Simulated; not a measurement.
# Ge3Mn3Y3, r2SCANh: a self-consistent calculation at fixed positions

Program: an electronic-structure code (development build), plane waves with its own PAW datasets. The cell is a known structure type with other elements put in, at an estimated volume. It was generated, and needn't be a real material.

## Input

Lengths are in Å, energies in eV and positions fractional. Keys for the starting density, mixing and convergence are left out.

```yaml
crystal:
  lattice:
    - [3.543195, 6.136991, 0.0]
    - [-3.543195, 6.136991, 0.0]
    - [0.0, 0.0, 4.228479]
  atoms:
    - { symbol: Ge, position: [0.3333, 0.3334, 0.0] }
    - { symbol: Ge, position: [0.6667, 0.6666, 0.0] }
    - { symbol: Mn, position: [0.2328, 0.7672, 0.0] }
    - { symbol: Mn, position: [0.7672, 0.0, 0.0] }
    - { symbol: Mn, position: [0.0, 0.2328, 0.0] }
    - { symbol: Ge, position: [0.0, 0.0, 0.5] }
    - { symbol: "Y", position: [0.5817, 0.4183, 0.5] }
    - { symbol: "Y", position: [0.4183, 0.0, 0.5] }
    - { symbol: "Y", position: [0.0, 0.5817, 0.5] }
kpoints:
  mp_grid: { grid: [2, 2, 3], shift: [0, 0, 0] }
magnetization:
  spin_polarized: false
scf:
  occupations: { method: methfessel_paxton, width: 0.0211 }
hamiltonian:
  pseudopotentials: { kind: paw }
  xc: r2scanh
basis:
  ecutwfc: 500
```

## Result

The hybrid ran on the mesh above. Its free energy and density were then corrected to a 3×3×4 mesh, by adding the change that an r2SCAN run showed between the two meshes.

- Free energy: -36194.1671 eV per cell, -4021.5741 eV per atom (its zero depends on the PAW datasets)
- Valence electrons: 120
- k-points at the start of the run: 6
- Spin: not polarised

Electrons near each atom are the smooth valence density's integral over a sphere (radii in Å: Ge 1.40, Mn 1.40, Y 1.40). The spheres may overlap, only waves up to 11 Å⁻¹ are summed, and the values aren't ionic charges.

| Atom | Electrons |
|---|---|
| Ge 1 | 13.08 |
| Ge 2 | 13.08 |
| Mn 3 | 14.21 |
| Mn 4 | 14.21 |
| Mn 5 | 14.21 |
| Ge 6 | 13.04 |
| Y 7 | 8.83 |
| Y 8 | 8.83 |
| Y 9 | 8.83 |

Long-wave Fourier components of the smooth valence density, as the integral over the cell of the density times exp(-iG·r), in electrons:

| h k l | d, Å | Re | Im |
|---|---|---|---|
| 0 1 0 | 6.137 | 9.93 | 0.00 |
| 1 0 0 | 6.137 | 9.93 | 0.04 |
| 1 1 0 | 6.137 | 9.93 | 0.04 |
| 0 0 1 | 4.229 | 26.8 | 0.00 |
| 1 -1 0 | 3.543 | 15.6 | 8.83 |
| 1 2 0 | 3.543 | 15.6 | 8.83 |
| 2 1 0 | 3.543 | 15.6 | -8.81 |
| 0 1 1 | 3.482 | -2.75 | 0.00 |
| 0 1 -1 | 3.482 | -2.75 | 0.00 |
| 1 0 1 | 3.482 | -2.74 | 0.03 |
| 1 0 -1 | 3.482 | -2.74 | 0.03 |
| 1 1 1 | 3.482 | -2.74 | 0.03 |
| 1 1 -1 | 3.482 | -2.74 | 0.03 |
| 0 2 0 | 3.068 | 0.68 | 0.00 |

This state isn't known to be the ground state. Spin polarisation was switched off, and a magnetic state may lie much lower.
